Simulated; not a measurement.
# Y2Rh2O4, PBE: a self-consistent calculation at fixed positions

Program: an electronic-structure code (development build), plane waves with its own PAW datasets. The cell is a known structure type with other elements put in, at an estimated volume. It was generated, and needn't be a real material.

## Input

Lengths are in Å, energies in eV and positions fractional. Keys for the starting density, mixing and convergence are left out.

```yaml
crystal:
  lattice:
    - [3.563402, 0.0, 0.0]
    - [1.781701, -8.140795, 0.0]
    - [0.0, 0.0, -3.89576]
  atoms:
    - { symbol: "Y", position: [0.331, 0.338, 0.75] }
    - { symbol: "Y", position: [0.669, 0.662, 0.25] }
    - { symbol: Rh, position: [0.061, 0.878, 0.75], spin: 1, spin_axis: [0.0, 0.0, -1.0] }
    - { symbol: Rh, position: [0.939, 0.122, 0.25], spin: -1, spin_axis: [0.0, 0.0, -1.0] }
    - { symbol: O, position: [0.945, 0.11, 0.75] }
    - { symbol: O, position: [0.055, 0.89, 0.25] }
    - { symbol: O, position: [0.181, 0.638, 0.75] }
    - { symbol: O, position: [0.819, 0.362, 0.25] }
kpoints:
  mp_grid: { grid: [5, 3, 5], shift: [0.5, 0.5, 0.5] }
magnetization:
  noncollinear: true
  spin_orbit: false
scf:
  occupations: { method: gaussian, width: 0.0852 }
hamiltonian:
  pseudopotentials: { kind: paw }
  xc: pbe
basis:
  ecutwfc: 420
```

## Result

- Free energy: -22775.3280 eV per cell, -2846.9160 eV per atom (its zero depends on the PAW datasets)
- Energy extrapolated to zero smearing: -22775.3207 eV per cell
- Valence electrons: 80
- k-points at the start of the run: 75 (the crystal's symmetry wasn't imposed)
- Spin: spinor wavefunctions, with every site's spin moment under 0.01 μB

Electrons near each atom are the smooth valence density's integral over a sphere (radii in Å: Y 1.40, Rh 1.40, O 0.95). The spheres may overlap, only waves up to 11 Å⁻¹ are summed, and the values aren't ionic charges.

| Atom | Electrons |
|---|---|
| Y 1 | 8.77 |
| Y 2 | 8.77 |
| Rh 3 | 17.08 |
| Rh 4 | 17.08 |
| O 5 | 5.84 |
| O 6 | 5.84 |
| O 7 | 5.65 |
| O 8 | 5.65 |

Long-wave Fourier components of the smooth valence density, as its integral over the cell times exp(-iG·r), in electrons:

| h k l | d, Å | Re | Im |
|---|---|---|---|
| 0 1 0 | 8.141 | 14.2 | 0.00 |
| 0 2 0 | 4.070 | -5.09 | 0.00 |
| 0 1 1 | 3.514 | -7.62 | 0.00 |
| 0 1 -1 | 3.514 | 7.62 | 0.00 |
| 1 0 0 | 3.481 | 29.0 | 0.00 |
| 1 1 0 | 3.481 | 29.0 | 0.00 |
| 1 2 0 | 2.979 | 14.8 | 0.00 |
| 1 -1 0 | 2.979 | 14.8 | 0.00 |
| 0 2 1 | 2.814 | -12.3 | 0.00 |
| 0 2 -1 | 2.814 | 12.3 | 0.00 |
| 0 3 0 | 2.714 | -1.03 | 0.00 |
| 1 0 1 | 2.596 | 19.2 | 0.00 |
| 1 0 -1 | 2.596 | -19.2 | 0.00 |
| 1 1 1 | 2.596 | -19.2 | 0.00 |

This state isn't known to be the ground state.
